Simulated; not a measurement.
# Zn2Sb2Fe, BLYP: a self-consistent calculation at fixed positions

Program: an electronic-structure code (development build), plane waves with its own PAW datasets. The cell is a slab in vacuum. It was generated, and needn't be a real material.

## Input

Lengths are in Å, energies in eV and positions fractional. Keys for the starting density, mixing and convergence are left out.

```yaml
crystal:
  lattice:
    - [4.339933, 0.0, 0.0]
    - [-2.087227, 3.780833, 0.0]
    - [0.0, 0.0, 22.36893986]
  atoms:
    - { symbol: Zn, position: [0.696942, 0.312866, 0.37999119] }
    - { symbol: Zn, position: [0.327952, 0.677839, 0.62000881] }
    - { symbol: Sb, position: [0.638448, 0.351929, 0.58329782] }
    - { symbol: Sb, position: [0.319275, 0.651129, 0.4092752] }
    - { symbol: Fe, position: [0.05459, 0.057935, 0.49551014] }
kpoints:
  mp_grid: { grid: [5, 5, 1], shift: [0.5, 0.5, 0.0] }
magnetization:
  spin_polarized: false
scf:
  occupations: { method: fermi_dirac }
  lower_state_search: "off"
hamiltonian:
  pseudopotentials: { kind: paw }
  xc: blyp
efield:
  axis: 3
  dipole_correction: true
  amplitude: -0.135
basis:
  ecutwfc: 420
```

## Result

- Free energy: -24144.3626 eV per cell, -4828.8725 eV per atom (its zero depends on the PAW datasets)
- Energy extrapolated to zero smearing: -24144.2137 eV per cell
- Valence electrons: 70
- k-points at the start of the run: 13
- Spin: not polarised

Electrons near each atom are the smooth valence density's integral over a sphere (radii in Å: Zn 1.40, Sb 1.40, Fe 1.40). The spheres may overlap, only waves up to 11 Å⁻¹ are summed, and the values aren't ionic charges.

| Atom | Electrons |
|---|---|
| Zn 1 | 11.24 |
| Zn 2 | 11.19 |
| Sb 3 | 13.13 |
| Sb 4 | 13.19 |
| Fe 5 | 14.97 |

Long-wave Fourier components of the smooth valence density, as its integral over the cell times exp(-iG·r), in electrons:

| h k l | d, Å | Re | Im |
|---|---|---|---|
| 0 0 1 | 22.369 | -58.6 | -1.02 |
| 0 0 2 | 11.184 | 30.1 | 1.47 |
| 0 0 3 | 7.456 | 1.14 | -1.13 |
| 0 0 4 | 5.592 | -21.3 | 0.27 |
| 0 0 5 | 4.474 | 23.8 | 0.54 |
| 1 0 0 | 3.799 | -6.72 | -5.26 |
| 0 1 0 | 3.781 | -8.22 | -4.67 |
| 1 0 1 | 3.746 | 5.47 | 2.68 |
| 1 0 -1 | 3.746 | 0.61 | 7.23 |
| 1 -1 0 | 3.728 | -7.23 | 0.53 |
| 0 0 6 | 3.728 | -11.4 | -0.73 |
| 0 1 1 | 3.728 | 1.30 | 4.31 |
| 0 1 -1 | 3.728 | 7.25 | 5.30 |
| 1 -1 1 | 3.678 | 3.26 | 2.14 |

This state isn't known to be the ground state.
